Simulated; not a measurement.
# Ce2Cd2Cs2Se6, a composed functional: a self-consistent calculation at fixed positions

Program: an electronic-structure code (development build), plane waves with its own PAW datasets. The cell is a slab in vacuum. It was generated, and needn't be a real material.

## Input

Lengths are in Å, energies in eV and positions fractional. Keys for the starting density, mixing and convergence are left out.

```yaml
crystal:
  lattice:
    - [11.590099, 0.0, 0.0]
    - [0.005882, -8.299825, 0.0]
    - [0.0, 0.0, 14.987375]
  atoms:
    - { symbol: Ce, position: [0.999753, 0.076395, 0.111947] }
    - { symbol: Ce, position: [0.500365, 0.071193, 0.123311] }
    - { symbol: Cd, position: [0.747306, 0.223698, 0.252892] }
    - { symbol: Cd, position: [0.261385, 0.06216, 0.27758] }
    - { symbol: Cs, position: [0.744386, 0.546073, 0.050681] }
    - { symbol: Cs, position: [0.266461, 0.595965, 0.192096] }
    - { symbol: Se, position: [0.752562, 0.950619, 0.134202] }
    - { symbol: Se, position: [0.254695, 0.178986, 0.10359] }
    - { symbol: Se, position: [0.937865, 0.35419, 0.22239] }
    - { symbol: Se, position: [0.448043, 0.76422, 0.012558] }
    - { symbol: Se, position: [0.052143, 0.768696, 0.022068] }
    - { symbol: Se, position: [0.544794, 0.348908, 0.230123] }
kpoints:
  mp_grid: { grid: [2, 2, 1], shift: [0.5, 0.5, 0.0] }
magnetization:
  spin_polarized: false
scf:
  occupations: { method: gaussian, width: 0.0437 }
  lower_state_search: standard
hamiltonian:
  pseudopotentials: { kind: paw }
  xc: { exchange: r2scan, correlation: pbe }
basis:
  ecutwfc: 500
```

## Result

- Free energy: -73958.6782 eV per cell, -6163.2232 eV per atom (its zero depends on the PAW datasets)
- Energy extrapolated to zero smearing: -73958.6697 eV per cell
- Valence electrons: 178
- k-points at the start of the run: 2
- Spin: not polarised

Electrons near each atom are the smooth valence density's integral over a sphere (radii in Å: Ce 1.40, Cd 1.40, Cs 1.40, Se 1.40). The spheres may overlap, only waves up to 11 Å⁻¹ are summed, and the values aren't ionic charges.

| Atom | Electrons |
|---|---|
| Ce 1 | 9.13 |
| Ce 2 | 9.14 |
| Cd 3 | 18.68 |
| Cd 4 | 18.60 |
| Cs 5 | 6.68 |
| Cs 6 | 6.69 |
| Se 7 | 14.99 |
| Se 8 | 15.01 |
| Se 9 | 15.04 |
| Se 10 | 14.83 |
| Se 11 | 14.86 |
| Se 12 | 15.02 |

Long-wave Fourier components of the smooth valence density, as its integral over the cell times exp(-iG·r), in electrons:

| h k l | d, Å | Re | Im |
|---|---|---|---|
| 0 0 1 | 14.987 | 83.3 | -121 |
| 1 0 0 | 11.590 | -3.66 | 0.09 |
| 1 0 1 | 9.168 | 7.31 | -0.07 |
| 1 0 -1 | 9.168 | -6.33 | -5.86 |
| 0 1 0 | 8.300 | 31.3 | -30.9 |
| 0 0 2 | 7.494 | -30.7 | -66.6 |
| 0 1 1 | 7.261 | -35.5 | -3.53 |
| 0 1 -1 | 7.261 | 68.2 | 38.4 |
| 1 1 0 | 6.750 | 12.0 | -12.7 |
| 1 -1 0 | 6.746 | -12.5 | -15.1 |
| 1 0 2 | 6.293 | 10.0 | -17.2 |
| 1 0 -2 | 6.293 | -3.03 | -12.6 |
| 1 1 1 | 6.155 | -8.93 | -9.76 |
| 1 1 -1 | 6.155 | 5.57 | 10.5 |

This state isn't known to be the ground state.
